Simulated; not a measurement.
# SiAs, r2SCAN with spin-orbit coupling: a self-consistent calculation at fixed positions

Program: an electronic-structure code (development build), plane waves with its own PAW datasets. The cell is a known structure type with other elements put in, then strained and with its atoms displaced. It was generated, and needn't be a real material.

## Input

Lengths are in Å, energies in eV and positions fractional. Keys for the starting density, mixing and convergence are left out.

```yaml
crystal:
  lattice:
    - [0.0204, 2.617346, 2.645114]
    - [2.665605, 0.006495, 2.659019]
    - [2.658077, 2.623723, 0.014022]
  atoms:
    - { symbol: Si, position: [0.998303, 0.057096, 0.95172] }
    - { symbol: As, position: [0.326541, 0.23627, 0.263527] }
kpoints:
  mp_grid: { grid: [6, 6, 6], shift: [0.5, 0.0, 0.5] }
magnetization:
  noncollinear: true
  spin_orbit: true
scf:
  occupations: { method: fermi_dirac }
hamiltonian:
  pseudopotentials: { kind: paw_fr }
  xc: r2scan
basis:
  ecutwfc: 500
```

## Result

- Free energy: -5498.4228 eV per cell, -2749.2114 eV per atom (its zero depends on the PAW datasets)
- Energy extrapolated to zero smearing: -5498.3960 eV per cell
- Valence electrons: 19
- k-points at the start of the run: 108
- Spin: spinor wavefunctions, with every site's spin moment under 0.01 μB

Electrons near each atom are the smooth valence density's integral over a sphere (radii in Å: Si 1.40, As 1.40). The spheres may overlap, only waves up to 11 Å⁻¹ are summed, and the values aren't ionic charges.

| Atom | Electrons |
|---|---|
| Si 1 | 3.97 |
| As 2 | 14.74 |

Long-wave Fourier components of the smooth valence density, as its integral over the cell times exp(-iG·r), in electrons:

| h k l | d, Å | Re | Im |
|---|---|---|---|
| 1 1 1 | 3.062 | 5.83 | 9.01 |
| 0 1 0 | 3.051 | 1.92 | -10.5 |
| 0 0 1 | 3.040 | 0.19 | -9.81 |
| 1 0 0 | 3.030 | -3.62 | -8.97 |
| 0 1 1 | 2.651 | -8.56 | -0.06 |
| 1 1 0 | 2.645 | -7.88 | 3.33 |
| 1 0 1 | 2.617 | -7.09 | 5.15 |
| 1 2 1 | 1.883 | 6.18 | -2.56 |
| 1 1 2 | 1.867 | 5.56 | -3.56 |
| 1 0 -1 | 1.863 | 5.96 | -2.50 |
| 2 1 1 | 1.860 | 3.73 | -5.41 |
| 0 1 -1 | 1.860 | 6.46 | 1.16 |
| 1 -1 0 | 1.858 | 5.50 | -3.56 |
| 1 2 2 | 1.603 | -2.75 | -4.84 |

This state isn't known to be the ground state.
